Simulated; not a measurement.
# Al6Zr2, r2SCAN: a self-consistent calculation at fixed positions

Program: an electronic-structure code (development build), plane waves with its own PAW datasets. The cell is a crystal's, with a point defect. It was generated, and needn't be a real material.

## Input

Lengths are in Å, energies in eV and positions fractional. Keys for the starting density, mixing and convergence are left out.

```yaml
crystal:
  lattice:
    - [-0.059227, 3.789517, -0.112628]
    - [3.883459, -0.059227, 0.080726]
    - [1.737686, 2.108506, -8.718625]
  atoms:
    - { symbol: Al, position: [0.46925, 0.914753, 0.047445] }
    - { symbol: Al, position: [0.983783, 0.484849, 0.002111] }
    - { symbol: Zr, position: [0.783763, 0.280775, 0.502028] }
    - { symbol: Al, position: [0.302936, 0.757884, 0.477524] }
    - { symbol: Al, position: [0.371783, 0.338104, 0.253276] }
    - { symbol: Al, position: [0.620119, 0.59326, 0.708758] }
    - { symbol: Al, position: [0.113486, 0.151003, 0.754009] }
    - { symbol: Zr, position: [0.874762, 0.965175, 0.215754] }
kpoints:
  mp_grid: { grid: [5, 5, 2], shift: [0.0, 0.0, 0.0] }
magnetization:
  spin_polarized: false
scf:
  occupations: { method: fermi_dirac }
  lower_state_search: "off"
hamiltonian:
  pseudopotentials: { kind: paw }
  xc: r2scan
basis:
  ecutwfc: 500
```

## Result

- Free energy: -11630.5840 eV per cell, -1453.8230 eV per atom (its zero depends on the PAW datasets)
- Energy extrapolated to zero smearing: -11630.5451 eV per cell
- Valence electrons: 42
- k-points at the start of the run: 26
- Spin: not polarised

Electrons near each atom are the smooth valence density's integral over a sphere (radii in Å: Al 1.40, Zr 1.40). The spheres may overlap, only waves up to 11 Å⁻¹ are summed, and the values aren't ionic charges.

| Atom | Electrons |
|---|---|
| Al 1 | 2.58 |
| Al 2 | 2.36 |
| Zr 3 | 10.49 |
| Al 4 | 2.49 |
| Al 5 | 2.71 |
| Al 6 | 2.43 |
| Al 7 | 2.16 |
| Zr 8 | 10.76 |

Long-wave Fourier components of the smooth valence density, as the integral over the cell of the density times exp(-iG·r), in electrons:

| h k l | d, Å | Re | Im |
|---|---|---|---|
| 0 0 1 | 8.686 | -6.83 | -9.29 |
| 0 0 2 | 4.343 | 0.64 | -4.88 |
| 0 1 0 | 3.819 | 4.99 | -5.55 |
| 0 1 1 | 3.755 | 4.46 | -0.33 |
| 1 0 1 | 3.741 | 4.36 | -9.54 |
| 1 0 0 | 3.654 | 5.75 | 10.7 |
| 0 1 -1 | 3.284 | 1.45 | 12.7 |
| 1 0 2 | 3.253 | 0.06 | 0.64 |
| 0 1 2 | 3.166 | -5.97 | -8.40 |
| 1 0 -1 | 3.088 | -3.60 | -1.06 |
| 0 0 3 | 2.896 | -8.51 | 3.88 |
| 1 -1 0 | 2.749 | -0.84 | 3.11 |
| 1 -1 1 | 2.675 | 8.42 | -3.45 |
| 1 1 1 | 2.670 | 0.12 | 0.37 |

This state isn't known to be the ground state.
